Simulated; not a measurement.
# SmBRu3, PBE: a self-consistent calculation at fixed positions

Program: an electronic-structure code (development build), plane waves with its own PAW datasets. The cell is a known structure type with other elements put in, then strained and with its atoms displaced. It was generated, and needn't be a real material.

## Input

Lengths are in Å, energies in eV and positions fractional. Keys for the starting density, mixing and convergence are left out.

```yaml
crystal:
  lattice:
    - [4.130859, -0.000549, -0.000423]
    - [-0.000549, 4.130716, 6.8e-05]
    - [-0.000423, 6.8e-05, 4.13136]
  atoms:
    - { symbol: Sm, position: [0.011835, 0.979865, 0.031347] }
    - { symbol: B, position: [0.455056, 0.496243, 0.469522] }
    - { symbol: Ru, position: [0.993231, 0.490639, 0.524024] }
    - { symbol: Ru, position: [0.504749, 0.994035, 0.474693] }
    - { symbol: Ru, position: [0.48471, 0.517689, 0.989325] }
kpoints:
  mp_grid: { grid: [4, 4, 4], shift: [0.0, 0.0, 0.0] }
magnetization:
  spin_polarized: false
scf:
  occupations: { method: fermi_dirac }
  lower_state_search: "off"
hamiltonian:
  pseudopotentials: { kind: paw }
  xc: pbe
basis:
  ecutwfc: 420
```

## Result

- Free energy: -26033.0055 eV per cell, -5206.6011 eV per atom (its zero depends on the PAW datasets)
- Energy extrapolated to zero smearing: -26032.6503 eV per cell
- Valence electrons: 67
- k-points at the start of the run: 36
- Spin: not polarised

Electrons near each atom are the smooth valence density's integral over a sphere (radii in Å: Sm 1.40, B 1.15, Ru 1.40). The spheres may overlap, only waves up to 11 Å⁻¹ are summed, and the values aren't ionic charges.

| Atom | Electrons |
|---|---|
| Sm 1 | 14.03 |
| B 2 | 3.78 |
| Ru 3 | 15.47 |
| Ru 4 | 15.45 |
| Ru 5 | 15.47 |

Long-wave Fourier components of the smooth valence density, as its integral over the cell times exp(-iG·r), in electrons:

| h k l | d, Å | Re | Im |
|---|---|---|---|
| 0 0 1 | 4.131 | -2.79 | -1.88 |
| 1 0 0 | 4.131 | -2.77 | -1.71 |
| 0 1 0 | 4.131 | -2.87 | 2.47 |
| 1 0 -1 | 2.921 | 0.26 | -2.70 |
| 1 -1 0 | 2.921 | -0.09 | 1.43 |
| 0 1 1 | 2.921 | 0.41 | -2.59 |
| 0 1 -1 | 2.921 | -0.13 | 7.24 |
| 1 0 1 | 2.921 | -0.06 | -0.89 |
| 1 1 0 | 2.921 | 0.28 | -0.29 |
| 1 -1 -1 | 2.385 | 27.7 | 0.27 |
| 1 -1 1 | 2.385 | 27.2 | -1.50 |
| 1 1 -1 | 2.385 | 27.5 | 1.62 |
| 1 1 1 | 2.385 | 28.0 | -0.16 |
| 0 0 2 | 2.066 | 23.0 | -0.86 |

This state isn't known to be the ground state.
